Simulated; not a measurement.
# Ba2Si2Zn2, a composed functional: a self-consistent calculation at fixed positions

Program: an electronic-structure code (development build), plane waves with its own PAW datasets. The cell is strained, with displaced atoms. It was generated, and needn't be a real material.

## Input

Lengths are in Å, energies in eV and positions fractional. Keys for the starting density, mixing and convergence are left out.

```yaml
crystal:
  lattice:
    - [2.266646, 3.854788, 0.042048]
    - [-2.29461, 3.870932, 0.064922]
    - [-0.050488, 0.136315, 9.936986]
  atoms:
    - { symbol: Ba, position: [0.98168, 0.984401, 0.028447] }
    - { symbol: Ba, position: [0.054087, 0.952907, 0.518986] }
    - { symbol: Si, position: [0.347792, 0.334921, 0.250022] }
    - { symbol: Si, position: [0.644493, 0.702917, 0.741569] }
    - { symbol: Zn, position: [0.287997, 0.408472, 0.743125] }
    - { symbol: Zn, position: [0.540952, 0.782526, 0.242278] }
kpoints:
  mp_grid: { grid: [5, 5, 2], shift: [0.5, 0.5, 0.5] }
magnetization:
  spin_polarized: false
scf:
  occupations: { method: gaussian, width: 0.0461 }
  lower_state_search: "off"
hamiltonian:
  pseudopotentials: { kind: paw }
  xc:
    exchange: { pbe: { weight: 1.0, kappa: 0.862, mu: 0.1218 } }
    correlation: pbe
basis:
  ecutwfc: 420
```

## Result

- Free energy: -19489.9483 eV per cell, -3248.3247 eV per atom (its zero depends on the PAW datasets)
- Energy extrapolated to zero smearing: -19489.9465 eV per cell
- Valence electrons: 52
- k-points at the start of the run: 25
- Spin: not polarised

Electrons near each atom are the smooth valence density's integral over a sphere (radii in Å: Ba 1.40, Si 1.40, Zn 1.40). The spheres may overlap, only waves up to 11 Å⁻¹ are summed, and the values aren't ionic charges.

| Atom | Electrons |
|---|---|
| Ba 1 | 7.36 |
| Ba 2 | 7.37 |
| Si 3 | 3.23 |
| Si 4 | 3.10 |
| Zn 5 | 11.20 |
| Zn 6 | 11.35 |

Long-wave Fourier components of the smooth valence density, as the integral over the cell of the density times exp(-iG·r), in electrons:

| h k l | d, Å | Re | Im |
|---|---|---|---|
| 0 0 1 | 9.934 | -0.22 | -0.51 |
| 0 0 2 | 4.967 | -13.7 | -5.99 |
| 0 1 0 | 3.939 | 2.32 | 6.34 |
| 1 0 0 | 3.915 | -4.01 | -8.00 |
| 1 1 0 | 3.862 | 0.60 | 1.48 |
| 0 1 1 | 3.691 | 11.4 | -9.96 |
| 1 0 1 | 3.649 | 8.75 | 8.86 |
| 1 0 -1 | 3.636 | -8.95 | -3.89 |
| 0 1 -1 | 3.634 | -10.2 | 9.25 |
| 1 1 1 | 3.633 | -13.9 | 1.02 |
| 1 1 -1 | 3.566 | 13.6 | -0.15 |
| 0 0 3 | 3.311 | -0.22 | -0.64 |
| 0 1 2 | 3.121 | 14.1 | -4.02 |
| 1 1 2 | 3.090 | 14.6 | -1.36 |

This state isn't known to be the ground state.
